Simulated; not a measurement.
# La2Co2AlC, PBE: a self-consistent calculation at fixed positions

Program: an electronic-structure code (development build), plane waves with its own PAW datasets. The cell is strained, with displaced atoms. It was generated, and needn't be a real material.

## Input

Lengths are in Å, energies in eV and positions fractional. Keys for the starting density, mixing and convergence are left out.

```yaml
crystal:
  lattice:
    - [-2.023253, 2.861341, 4.411714]
    - [4.192392, 0.000741, 0.066645]
    - [2.024336, 2.90998, -4.443938]
  atoms:
    - { symbol: La, position: [0.19329, 0.640299, 0.856905] }
    - { symbol: La, position: [0.774844, 0.314403, 0.187767] }
    - { symbol: Co, position: [0.297503, 0.979166, 0.284244] }
    - { symbol: Co, position: [0.720911, 0.027691, 0.695794] }
    - { symbol: Al, position: [0.489011, 0.521911, 0.494147] }
    - { symbol: C, position: [0.01689, 0.001599, 0.007532] }
kpoints:
  mp_grid: { grid: [4, 5, 4], shift: [0.0, 0.0, 0.5] }
magnetization:
  spin_polarized: false
scf:
  occupations: { method: fermi_dirac }
  lower_state_search: "off"
hamiltonian:
  pseudopotentials: { kind: paw }
  xc: pbe
basis:
  ecutwfc: 420
```

## Result

- Free energy: -23542.0325 eV per cell, -3923.6721 eV per atom (its zero depends on the PAW datasets)
- Energy extrapolated to zero smearing: -23541.9737 eV per cell
- Valence electrons: 63
- k-points at the start of the run: 40
- Spin: not polarised

Electrons near each atom are the smooth valence density's integral over a sphere (radii in Å: La 1.40, Co 1.39, Al 1.40, C 1.06). The spheres may overlap, only waves up to 11 Å⁻¹ are summed, and the values aren't ionic charges.

| Atom | Electrons |
|---|---|
| La 1 | 8.38 |
| La 2 | 8.32 |
| Co 3 | 17.74 |
| Co 4 | 17.31 |
| Al 5 | 2.47 |
| C 6 | 4.30 |

Long-wave Fourier components of the smooth valence density, as its integral over the cell times exp(-iG·r), in electrons:

| h k l | d, Å | Re | Im |
|---|---|---|---|
| 0 0 1 | 4.870 | 0.59 | -1.76 |
| 1 0 0 | 4.821 | -1.94 | 0.31 |
| 1 0 -1 | 4.459 | 24.9 | -6.02 |
| 0 1 0 | 3.841 | 23.7 | -1.30 |
| 1 -1 -1 | 3.747 | 26.7 | -3.35 |
| 0 1 1 | 3.392 | -9.59 | -0.41 |
| 1 -1 0 | 3.390 | -16.2 | 0.70 |
| 1 0 1 | 2.885 | -11.6 | -0.68 |
| 0 1 -1 | 2.742 | -4.41 | 1.74 |
| 1 1 0 | 2.725 | 4.90 | 0.97 |
| 1 -1 -2 | 2.675 | 3.15 | 1.74 |
| 2 -1 -1 | 2.658 | -0.31 | 2.13 |
| 1 0 -2 | 2.655 | -11.0 | -0.95 |
| 2 0 -1 | 2.631 | -8.00 | -1.30 |

This state isn't known to be the ground state.
